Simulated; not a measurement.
# CoSmPt3, PBE: a self-consistent calculation at fixed positions

Program: an electronic-structure code (development build), plane waves with its own PAW datasets. The cell is a known structure type with other elements put in, at an estimated volume. It was generated, and needn't be a real material.

## Input

Lengths are in Å, energies in eV and positions fractional. Keys for the starting density, mixing and convergence are left out.

```yaml
crystal:
  lattice:
    - [4.107758, 0.0, 0.0]
    - [0.0, 4.107758, 0.0]
    - [0.0, 0.0, 4.107758]
  atoms:
    - { symbol: Co, position: [0.5, 0.5, 0.5] }
    - { symbol: Sm, position: [0.0, 0.0, 0.0] }
    - { symbol: Pt, position: [0.5, 0.5, 0.0] }
    - { symbol: Pt, position: [0.0, 0.5, 0.5] }
    - { symbol: Pt, position: [0.5, 0.0, 0.5] }
kpoints:
  mp_grid: { grid: [5, 5, 5], shift: [0.0, 0.0, 0.0] }
magnetization:
  spin_polarized: false
scf:
  occupations: { method: fermi_dirac }
  lower_state_search: "off"
hamiltonian:
  pseudopotentials: { kind: paw }
  xc: pbe
basis:
  ecutwfc: 420
```

## Result

- Free energy: -50928.3133 eV per cell, -10185.6627 eV per atom (its zero depends on the PAW datasets)
- Energy extrapolated to zero smearing: -50927.9108 eV per cell
- Valence electrons: 87
- k-points at the start of the run: 10
- Spin: not polarised

Electrons near each atom are the smooth valence density's integral over a sphere (radii in Å: Co 1.39, Sm 1.40, Pt 1.40). The spheres may overlap, only waves up to 11 Å⁻¹ are summed, and the values aren't ionic charges.

| Atom | Electrons |
|---|---|
| Co 1 | 20.78 |
| Sm 2 | 14.04 |
| Pt 3 | 17.83 |
| Pt 4 | 17.83 |
| Pt 5 | 17.83 |

Long-wave Fourier components of the smooth valence density, as its integral over the cell times exp(-iG·r), in electrons:

| h k l | d, Å | Re | Im |
|---|---|---|---|
| 0 0 1 | 4.108 | -16.7 | 0.00 |
| 0 1 0 | 4.108 | -16.7 | 0.00 |
| 1 0 0 | 4.108 | -16.7 | 0.00 |
| 0 1 1 | 2.905 | 10.3 | 0.00 |
| 0 1 -1 | 2.905 | 10.3 | 0.00 |
| 1 0 1 | 2.905 | 10.3 | 0.00 |
| 1 0 -1 | 2.905 | 10.3 | 0.00 |
| 1 1 0 | 2.905 | 10.3 | 0.00 |
| 1 -1 0 | 2.905 | 10.3 | 0.00 |
| 1 1 1 | 2.372 | 20.5 | 0.00 |
| 1 1 -1 | 2.372 | 20.5 | 0.00 |
| 1 -1 1 | 2.372 | 20.5 | 0.00 |
| 1 -1 -1 | 2.372 | 20.5 | 0.00 |
| 0 0 2 | 2.054 | 35.2 | 0.00 |

This state isn't known to be the ground state.
